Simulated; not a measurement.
# Pr8Ca4, r2SCAN +U: a self-consistent calculation at fixed positions

Program: an electronic-structure code (development build), plane waves with its own PAW datasets. The cell is a known structure type with other elements put in, at an estimated volume. It was generated, and needn't be a real material.

## Input

Lengths are in Å, energies in eV and positions fractional. Keys for the starting density, mixing and convergence are left out.

```yaml
crystal:
  lattice:
    - [5.37882877, 5.37882877, 10.75765754]
    - [10.75765754, 5.37882877, 5.37882877]
    - [5.37882877, 10.75765754, 5.37882877]
  atoms:
    - { symbol: Pr, position: [0.3125, 0.3125, 0.3125] }
    - { symbol: Pr, position: [0.8125, 0.8125, 0.8125] }
    - { symbol: Pr, position: [0.0625, 0.5625, 0.0625] }
    - { symbol: Pr, position: [0.5625, 0.0625, 0.5625] }
    - { symbol: Pr, position: [0.0625, 0.5625, 0.5625] }
    - { symbol: Pr, position: [0.5625, 0.0625, 0.0625] }
    - { symbol: Pr, position: [0.0625, 0.0625, 0.5625] }
    - { symbol: Pr, position: [0.5625, 0.5625, 0.0625] }
    - { symbol: Ca, position: [0.0, 0.0, 0.0] }
    - { symbol: Ca, position: [0.5, 0.5, 0.5] }
    - { symbol: Ca, position: [0.125, 0.125, 0.125] }
    - { symbol: Ca, position: [0.625, 0.625, 0.625] }
kpoints:
  mp_grid: { grid: [3, 3, 3], shift: [0.0, 0.0, 0.0] }
magnetization:
  spin_polarized: false
scf:
  occupations: { method: fermi_dirac }
hamiltonian:
  pseudopotentials: { kind: paw }
  xc: r2scan
  hubbard: { projectors: atomic, sites: [{ species: Pr, l: f, u_eff: 3.12 }] }
basis:
  ecutwfc: 500
```

## Result

- Free energy: -62853.5030 eV per cell, -5237.7919 eV per atom (its zero depends on the PAW datasets)
- Energy extrapolated to zero smearing: -62853.1478 eV per cell
- Valence electrons: 144
- k-points at the start of the run: 14 (the crystal's symmetry wasn't imposed)
- Spin: not polarised

Electrons near each atom are the smooth valence density's integral over a sphere (radii in Å: Pr 1.40, Ca 1.40). The spheres may overlap, only waves up to 11 Å⁻¹ are summed, and the values aren't ionic charges.

| Atom | Electrons |
|---|---|
| Pr 1 | 10.28 |
| Pr 2 | 10.28 |
| Pr 3 | 10.28 |
| Pr 4 | 10.28 |
| Pr 5 | 10.28 |
| Pr 6 | 10.28 |
| Pr 7 | 10.28 |
| Pr 8 | 10.28 |
| Ca 9 | 8.19 |
| Ca 10 | 8.19 |
| Ca 11 | 8.19 |
| Ca 12 | 8.19 |

Eigenvalues of the Hubbard occupation matrices (for one spin):

- Pr 1 4f: 0.00 0.00 0.00 0.01 0.01 0.03 1.00
- Pr 2 4f: 0.00 0.00 0.00 0.01 0.01 0.03 1.00
- Pr 3 4f: 0.00 0.00 0.00 0.01 0.02 0.02 1.00
- Pr 4 4f: 0.00 0.00 0.00 0.01 0.02 0.02 1.00
- Pr 5 4f: 0.00 0.00 0.00 0.01 0.02 0.02 1.00
- Pr 6 4f: 0.00 0.00 0.00 0.01 0.02 0.02 1.00
- Pr 7 4f: 0.00 0.00 0.00 0.01 0.02 0.02 1.00
- Pr 8 4f: 0.00 0.00 0.00 0.01 0.02 0.02 1.00

Long-wave Fourier components of the smooth valence density, as its integral over the cell times exp(-iG·r), in electrons:

| h k l | d, Å | Re | Im |
|---|---|---|---|
| 0 1 1 | 6.211 | -12.5 | 12.5 |
| 1 1 0 | 6.211 | -12.5 | 12.5 |
| 2 2 2 | 6.211 | -12.5 | -12.5 |
| 1 0 1 | 6.211 | -12.5 | 12.5 |
| 1 0 -1 | 3.803 | 26.4 | 0.00 |
| 3 3 2 | 3.803 | 26.4 | 0.00 |
| 0 1 -1 | 3.803 | 26.4 | 0.00 |
| 1 -1 0 | 3.803 | 26.4 | 0.00 |
| 2 3 3 | 3.803 | 26.4 | 0.00 |
| 3 2 3 | 3.803 | 26.4 | 0.00 |
| 1 3 2 | 3.244 | 28.6 | 28.6 |
| 0 0 2 | 3.244 | 28.6 | -28.6 |
| 0 2 0 | 3.244 | 28.6 | -28.6 |
| 2 0 0 | 3.244 | 28.6 | -28.6 |

This state isn't known to be the ground state.
